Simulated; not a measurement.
# K2Co2F8, r2SCAN: a self-consistent calculation at fixed positions

Program: an electronic-structure code (development build), plane waves with its own PAW datasets. The cell is a known structure type with other elements put in, then strained and with its atoms displaced. It was generated, and needn't be a real material.

## Input

Lengths are in Å, energies in eV and positions fractional. Keys for the starting density, mixing and convergence are left out.

```yaml
crystal:
  lattice:
    - [4.258777, -0.014196, -0.039183]
    - [2.154057, -7.574092, 0.009754]
    - [0.054497, 0.023487, -6.056122]
  atoms:
    - { symbol: K, position: [0.14903, 0.703822, 0.038861] }
    - { symbol: K, position: [0.856565, 0.289747, 0.542169] }
    - { symbol: Co, position: [0.598026, 0.820634, 0.496628] }
    - { symbol: Co, position: [0.422371, 0.167799, 0.997478] }
    - { symbol: F, position: [0.307446, 0.405298, 0.798543] }
    - { symbol: F, position: [0.706284, 0.599094, 0.297823] }
    - { symbol: F, position: [0.354675, 0.336224, 0.273288] }
    - { symbol: F, position: [0.656036, 0.665411, 0.771084] }
    - { symbol: F, position: [0.515593, 0.943429, 0.181217] }
    - { symbol: F, position: [0.488103, 0.059046, 0.669902] }
    - { symbol: F, position: [0.924774, 0.162598, 0.989393] }
    - { symbol: F, position: [0.092645, 0.845505, 0.484748] }
kpoints:
  mp_grid: { grid: [5, 3, 3], shift: [0.0, 0.5, 0.5] }
magnetization:
  spin_polarized: false
scf:
  occupations: { method: fermi_dirac, width: 0.0913 }
  lower_state_search: "off"
hamiltonian:
  pseudopotentials: { kind: paw }
  xc: r2scan
basis:
  ecutwfc: 500
```

## Result

- Free energy: -19827.5029 eV per cell, -1652.2919 eV per atom (its zero depends on the PAW datasets)
- Energy extrapolated to zero smearing: -19827.4819 eV per cell
- Valence electrons: 108
- k-points at the start of the run: 23
- Spin: not polarised

Electrons near each atom are the smooth valence density's integral over a sphere (radii in Å: K 1.40, Co 1.39, F 0.96). The spheres may overlap, only waves up to 11 Å⁻¹ are summed, and the values aren't ionic charges.

| Atom | Electrons |
|---|---|
| K 1 | 7.83 |
| K 2 | 7.81 |
| Co 3 | 16.02 |
| Co 4 | 15.94 |
| F 5 | 6.61 |
| F 6 | 6.62 |
| F 7 | 6.61 |
| F 8 | 6.61 |
| F 9 | 6.67 |
| F 10 | 6.66 |
| F 11 | 6.64 |
| F 12 | 6.64 |

Long-wave Fourier components of the smooth valence density, as its integral over the cell times exp(-iG·r), in electrons:

| h k l | d, Å | Re | Im |
|---|---|---|---|
| 0 1 0 | 7.567 | 12.2 | 0.32 |
| 0 0 1 | 6.055 | -0.43 | -0.33 |
| 0 1 -1 | 4.746 | -4.76 | -21.8 |
| 0 1 1 | 4.710 | 4.81 | -22.5 |
| 1 1 0 | 4.106 | -25.5 | 0.42 |
| 1 0 0 | 4.092 | -28.6 | 1.33 |
| 0 2 0 | 3.783 | -23.3 | -1.48 |
| 1 1 1 | 3.423 | -0.01 | 17.6 |
| 1 0 1 | 3.422 | -0.76 | -17.9 |
| 1 1 -1 | 3.374 | 0.90 | 16.7 |
| 1 0 -1 | 3.360 | 0.03 | -17.8 |
| 1 2 0 | 3.265 | 3.81 | -1.24 |
| 1 -1 0 | 3.243 | 2.59 | -0.36 |
| 0 2 -1 | 3.220 | -5.17 | -30.9 |

This state isn't known to be the ground state.
